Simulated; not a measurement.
# Au4In6Y, r2SCAN: a self-consistent calculation at fixed positions

Program: an electronic-structure code (development build), plane waves with its own PAW datasets. The cell is a known structure type with other elements put in, at an estimated volume. It was generated, and needn't be a real material.

## Input

Lengths are in Å, energies in eV and positions fractional. Keys for the starting density, mixing and convergence are left out.

```yaml
crystal:
  lattice:
    - [8.015417, 0.0, 0.0]
    - [-4.007708, 6.941555, 0.0]
    - [0.0, 0.0, 4.417576]
  atoms:
    - { symbol: Au, position: [0.3333, 0.6667, 0.0] }
    - { symbol: Au, position: [0.79441, 0.20559, 0.5] }
    - { symbol: Au, position: [0.41118, 0.20559, 0.5] }
    - { symbol: Au, position: [0.79441, 0.58882, 0.5] }
    - { symbol: In, position: [0.19539, 0.80461, 0.5] }
    - { symbol: In, position: [0.60922, 0.80461, 0.5] }
    - { symbol: In, position: [0.19539, 0.39078, 0.5] }
    - { symbol: In, position: [0.53424, 0.46576, 0.0] }
    - { symbol: In, position: [0.93152, 0.46576, 0.0] }
    - { symbol: In, position: [0.53424, 0.06848, 0.0] }
    - { symbol: "Y", position: [0.0, 0.0, 0.0] }
kpoints:
  mp_grid: { grid: [3, 3, 4], shift: [0.0, 0.0, 0.5] }
magnetization:
  spin_polarized: false
scf:
  occupations: { method: fermi_dirac }
  lower_state_search: "off"
hamiltonian:
  pseudopotentials: { kind: paw }
  xc: r2scan
basis:
  ecutwfc: 500
```

## Result

- Free energy: -90188.1811 eV per cell, -8198.9256 eV per atom (its zero depends on the PAW datasets)
- Energy extrapolated to zero smearing: -90188.1000 eV per cell
- Valence electrons: 165
- k-points at the start of the run: 8
- Spin: not polarised

Electrons near each atom are the smooth valence density's integral over a sphere (radii in Å: Au 1.40, In 1.40, Y 1.40). The spheres may overlap, only waves up to 11 Å⁻¹ are summed, and the values aren't ionic charges.

| Atom | Electrons |
|---|---|
| Au 1 | 18.00 |
| Au 2 | 17.94 |
| Au 3 | 17.94 |
| Au 4 | 17.94 |
| In 5 | 11.48 |
| In 6 | 11.48 |
| In 7 | 11.48 |
| In 8 | 11.49 |
| In 9 | 11.49 |
| In 10 | 11.49 |
| Y 11 | 8.61 |

Long-wave Fourier components of the smooth valence density, as its integral over the cell times exp(-iG·r), in electrons:

| h k l | d, Å | Re | Im |
|---|---|---|---|
| 1 0 0 | 6.942 | -17.8 | 4.44 |
| 0 1 0 | 6.942 | -17.8 | -4.44 |
| 1 -1 0 | 6.942 | -17.8 | -4.44 |
| 0 0 1 | 4.418 | -23.0 | 0.00 |
| 1 1 0 | 4.008 | 1.84 | 0.00 |
| 2 -1 0 | 4.008 | 1.84 | 0.01 |
| 1 -2 0 | 4.008 | 1.84 | 0.01 |
| 0 1 1 | 3.727 | -4.97 | 12.5 |
| 0 1 -1 | 3.727 | -4.97 | 12.5 |
| 1 0 1 | 3.727 | -4.97 | -12.5 |
| 1 0 -1 | 3.727 | -4.97 | -12.5 |
| 1 -1 1 | 3.727 | -4.97 | 12.5 |
| 1 -1 -1 | 3.727 | -4.97 | 12.5 |
| 2 0 0 | 3.471 | -7.74 | 17.5 |

This state isn't known to be the ground state.
